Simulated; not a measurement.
# Mn2Ir2, r2SCAN +U: a self-consistent calculation at fixed positions

Program: an electronic-structure code (development build), plane waves with its own PAW datasets. The cell is a slab in vacuum. It was generated, and needn't be a real material.

## Input

Lengths are in Å, energies in eV and positions fractional. Keys for the starting density, mixing and convergence are left out.

```yaml
crystal:
  lattice:
    - [5.335786, 0.0, 0.0]
    - [-0.021488, -3.896861, 0.0]
    - [0.0, 0.0, 18.4536011]
  atoms:
    - { symbol: Mn, position: [0.632651, 0.006382, 0.46470261] }
    - { symbol: Mn, position: [0.368238, 0.489414, 0.5393853] }
    - { symbol: Ir, position: [0.1286, 0.01815, 0.4606147] }
    - { symbol: Ir, position: [0.851356, 0.487133, 0.53710271] }
kpoints:
  mp_grid: { grid: [4, 5, 1], shift: [0.5, 0.5, 0.0] }
magnetization:
  spin_polarized: false
scf:
  occupations: { method: gaussian, width: 0.2679 }
  lower_state_search: "off"
hamiltonian:
  pseudopotentials: { kind: paw }
  xc: r2scan
  hubbard:
    projectors: all-electron-ortho-atomic
    sites: [{ species: Mn, l: d, u: 6.29, j: 0.56 }]
efield:
  axis: 3
  dipole_correction: true
basis:
  ecutwfc: 500
```

## Result

- Free energy: -31687.8655 eV per cell, -7921.9664 eV per atom (its zero depends on the PAW datasets)
- Energy extrapolated to zero smearing: -31687.7658 eV per cell
- Valence electrons: 64
- k-points at the start of the run: 10
- Spin: not polarised

Electrons near each atom are the smooth valence density's integral over a sphere (radii in Å: Mn 1.40, Ir 1.40). The spheres may overlap, only waves up to 11 Å⁻¹ are summed, and the values aren't ionic charges.

| Atom | Electrons |
|---|---|
| Mn 1 | 14.20 |
| Mn 2 | 14.14 |
| Ir 3 | 15.69 |
| Ir 4 | 15.74 |

Eigenvalues of the Hubbard occupation matrices (for one spin):

- Mn 1 3d: 0.04 0.06 0.84 0.94 0.97
- Mn 2 3d: 0.03 0.04 0.86 0.94 0.97

Long-wave Fourier components of the smooth valence density, as its integral over the cell times exp(-iG·r), in electrons:

| h k l | d, Å | Re | Im |
|---|---|---|---|
| 0 0 1 | 18.454 | -61.3 | 0.14 |
| 0 0 2 | 9.227 | 53.9 | -0.25 |
| 0 0 3 | 6.151 | -43.0 | 0.32 |
| 1 0 0 | 5.336 | 0.63 | 1.23 |
| 1 0 1 | 5.126 | -1.16 | -1.95 |
| 1 0 -1 | 5.126 | 0.17 | -0.58 |
| 1 0 2 | 4.619 | 1.21 | 2.60 |
| 1 0 -2 | 4.619 | -0.94 | 0.13 |
| 0 0 4 | 4.613 | 30.5 | -0.32 |
| 1 0 3 | 4.031 | -0.77 | -3.07 |
| 1 0 -3 | 4.031 | 1.41 | 0.07 |
| 0 1 0 | 3.897 | -0.02 | -3.72 |
| 0 1 1 | 3.813 | -0.03 | -7.47 |
| 0 1 -1 | 3.813 | 0.02 | 14.6 |

This state isn't known to be the ground state.
